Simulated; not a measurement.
# CsTe, a composed functional: a self-consistent calculation at fixed positions

Program: an electronic-structure code (development build), plane waves with its own PAW datasets. The cell is a known structure type with other elements put in, then strained and with its atoms displaced. It was generated, and needn't be a real material.

## Input

Lengths are in Å, energies in eV and positions fractional. Keys for the starting density, mixing and convergence are left out.

```yaml
crystal:
  lattice:
    - [0.010655, 3.328093, 3.458933]
    - [3.590285, -0.056812, 3.5264]
    - [3.55947, 3.364746, -0.025997]
  atoms:
    - { symbol: Cs, position: [0.955613, 0.033953, 0.987554] }
    - { symbol: Te, position: [0.505735, 0.492086, 0.50414] }
kpoints:
  mp_grid: { grid: [3, 3, 3], shift: [0, 0, 0] }
magnetization:
  spin_polarized: false
scf:
  occupations: { method: fermi_dirac }
hamiltonian:
  pseudopotentials: { kind: paw }
  xc:
    exchange: pbe
    correlation: pbe
    exx: { coeff: 0.279, omega: 0.276 }
basis:
  ecutwfc: 420
```

## Result

The hybrid ran on the mesh above. Its free energy and density were then corrected to a 5×5×5 mesh, by adding the change that a PBE run showed between the two meshes.

- Free energy: -12661.2918 eV per cell, -6330.6459 eV per atom (its zero depends on the PAW datasets)
- Valence electrons: 25
- k-points at the start of the run: 14
- Spin: not polarised

Electrons near each atom are the smooth valence density's integral over a sphere (radii in Å: Cs 1.40, Te 1.40). The spheres may overlap, only waves up to 11 Å⁻¹ are summed, and the values aren't ionic charges.

| Atom | Electrons |
|---|---|
| Cs 1 | 6.73 |
| Te 2 | 14.09 |

Long-wave Fourier components of the smooth valence density, as the integral over the cell of the density times exp(-iG·r), in electrons:

| h k l | d, Å | Re | Im |
|---|---|---|---|
| 0 1 0 | 4.079 | -7.07 | -1.59 |
| 0 0 1 | 4.033 | -6.97 | 0.68 |
| 1 1 1 | 3.989 | -6.99 | 0.81 |
| 1 0 0 | 3.974 | -7.11 | 1.69 |
| 0 1 1 | 3.569 | 14.7 | -0.28 |
| 1 1 0 | 3.505 | 14.5 | 0.40 |
| 1 0 1 | 3.374 | 13.9 | 0.61 |
| 1 2 1 | 2.515 | 9.66 | 0.16 |
| 1 0 -1 | 2.486 | 9.49 | 0.28 |
| 0 1 -1 | 2.464 | 9.38 | 0.09 |
| 1 -1 0 | 2.459 | 9.20 | 0.15 |
| 1 1 2 | 2.445 | 9.31 | 0.08 |
| 2 1 1 | 2.398 | 8.93 | 0.28 |
| 0 2 1 | 2.153 | -5.53 | -0.82 |

This state isn't known to be the ground state.
